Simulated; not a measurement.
# SbMn, HSE06: a self-consistent calculation at fixed positions

Program: an electronic-structure code (development build), plane waves with its own PAW datasets. The cell is a crystal's, with a point defect. It was generated, and needn't be a real material.

## Input

Lengths are in Å, energies in eV and positions fractional. Keys for the starting density, mixing and convergence are left out.

```yaml
crystal:
  lattice:
    - [-0.055045, 2.977885, 2.958352]
    - [2.866866, -0.051242, 2.954548]
    - [2.919735, 3.02695, -0.10411]
  atoms:
    - { symbol: Sb, position: [0.528805, 0.503073, 0.519199], spin: 0.0 }
    - { symbol: Mn, position: [0.134065, 0.955075, 0.936341], spin: 4.5 }
kpoints:
  mp_grid: { grid: [3, 3, 3], shift: [0, 0, 0] }
magnetization:
  spin_polarized: true
scf:
  occupations: { method: gaussian, width: 0.1773 }
hamiltonian:
  pseudopotentials: { kind: paw }
  xc: hse06
basis:
  ecutwfc: 420
```

## Result

The hybrid ran on the mesh above. Its free energy and density were then corrected to a 5×5×5 mesh, by adding the change that a PBE run showed between the two meshes.

- Free energy: -10386.6437 eV per cell, -5193.3219 eV per atom (its zero depends on the PAW datasets)
- Valence electrons: 30
- k-points at the start of the run: 14
- Spin: collinear
- Total spin moment of the cell: about 4.2 μB

Electrons near each atom are the smooth valence density's integral over a sphere (radii in Å: Sb 1.40, Mn 1.40). The spheres may overlap, only waves up to 11 Å⁻¹ are summed, and the values aren't ionic charges. The spin moments are the program's own, from other spheres that don't overlap.

| Atom | Electrons | Spin moment, μB |
|---|---|---|
| Sb 1 | 13.15 | -0.21 |
| Mn 2 | 13.85 | 4.23 |

Long-wave Fourier components of the smooth valence density, as its integral over the cell times exp(-iG·r), in electrons:

| h k l | d, Å | Re | Im |
|---|---|---|---|
| 0 0 1 | 3.525 | 0.31 | 5.62 |
| 1 0 0 | 3.451 | -2.40 | -6.54 |
| 0 1 0 | 3.441 | 0.73 | 3.30 |
| 1 1 1 | 3.365 | 1.57 | 1.35 |
| 1 0 1 | 3.027 | 17.8 | -7.08 |
| 1 1 0 | 3.006 | 17.4 | -7.24 |
| 0 1 1 | 2.919 | 16.3 | 5.19 |
| 0 1 -1 | 2.169 | 14.5 | -0.32 |
| 1 0 -1 | 2.133 | 8.83 | -7.98 |
| 1 -1 0 | 2.103 | 9.51 | -8.15 |
| 1 1 2 | 2.099 | 13.2 | -0.74 |
| 2 1 1 | 2.098 | 9.68 | -9.67 |
| 1 2 1 | 2.057 | 13.4 | -1.05 |
| 1 1 -1 | 1.844 | -1.26 | -5.32 |

This state isn't known to be the ground state.
